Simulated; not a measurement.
# Bi2Cs6, HSE06: a self-consistent calculation at fixed positions

Program: an electronic-structure code (development build), plane waves with its own PAW datasets. The cell is a known structure type with other elements put in, at an estimated volume. It was generated, and needn't be a real material.

## Input

Lengths are in Å, energies in eV and positions fractional. Keys for the starting density, mixing and convergence are left out.

```yaml
crystal:
  lattice:
    - [3.15794, 5.469708, 0.0]
    - [-3.15794, 5.469708, 0.0]
    - [0.0, 0.0, 11.177003]
  atoms:
    - { symbol: Bi, position: [0.3333, 0.3334, 0.25] }
    - { symbol: Bi, position: [0.6666, 0.6667, 0.75] }
    - { symbol: Cs, position: [0.0, 0.0, 0.25] }
    - { symbol: Cs, position: [0.0, 0.0, 0.75] }
    - { symbol: Cs, position: [0.3333, 0.3334, 0.583] }
    - { symbol: Cs, position: [0.6666, 0.6667, 0.083] }
    - { symbol: Cs, position: [0.3333, 0.3334, 0.917] }
    - { symbol: Cs, position: [0.6667, 0.6667, 0.417] }
kpoints:
  mp_grid: { grid: [2, 2, 1], shift: [0, 0, 0] }
magnetization:
  spin_polarized: false
scf:
  occupations: { method: fermi_dirac }
hamiltonian:
  pseudopotentials: { kind: paw }
  xc: hse06
basis:
  ecutwfc: 420
```

## Result

The hybrid ran on the mesh above. Its free energy and density were then corrected to a 4×4×2 mesh, by adding the change that a PBE run showed between the two meshes.

- Free energy: -58857.3295 eV per cell, -7357.1662 eV per atom (its zero depends on the PAW datasets)
- Valence electrons: 84
- k-points at the start of the run: 4
- Spin: not polarised

Electrons near each atom are the smooth valence density's integral over a sphere (radii in Å: Bi 1.40, Cs 1.40). The spheres may overlap, only waves up to 11 Å⁻¹ are summed, and the values aren't ionic charges.

| Atom | Electrons |
|---|---|
| Bi 1 | 12.95 |
| Bi 2 | 12.95 |
| Cs 3 | 6.72 |
| Cs 4 | 6.72 |
| Cs 5 | 6.70 |
| Cs 6 | 6.70 |
| Cs 7 | 6.70 |
| Cs 8 | 6.70 |

Long-wave Fourier components of the smooth valence density, as the integral over the cell of the density times exp(-iG·r), in electrons:

| h k l | d, Å | Re | Im |
|---|---|---|---|
| 0 0 2 | 5.588 | -25.6 | 0.00 |
| 0 1 0 | 5.470 | -12.8 | 0.01 |
| 1 0 0 | 5.470 | -12.8 | -0.01 |
| 1 1 0 | 5.470 | -12.7 | 0.00 |
| 0 1 1 | 4.913 | -10.7 | 0.00 |
| 0 1 -1 | 4.913 | 10.7 | 0.00 |
| 1 0 1 | 4.913 | -10.7 | -0.01 |
| 1 0 -1 | 4.913 | 10.7 | 0.00 |
| 1 1 1 | 4.913 | 10.7 | 0.00 |
| 1 1 -1 | 4.913 | -10.7 | 0.00 |
| 0 1 2 | 3.909 | -3.64 | 0.00 |
| 0 1 -2 | 3.909 | -3.64 | 0.00 |
| 1 0 2 | 3.909 | -3.64 | 0.00 |
| 1 0 -2 | 3.909 | -3.63 | 0.00 |

This state isn't known to be the ground state.
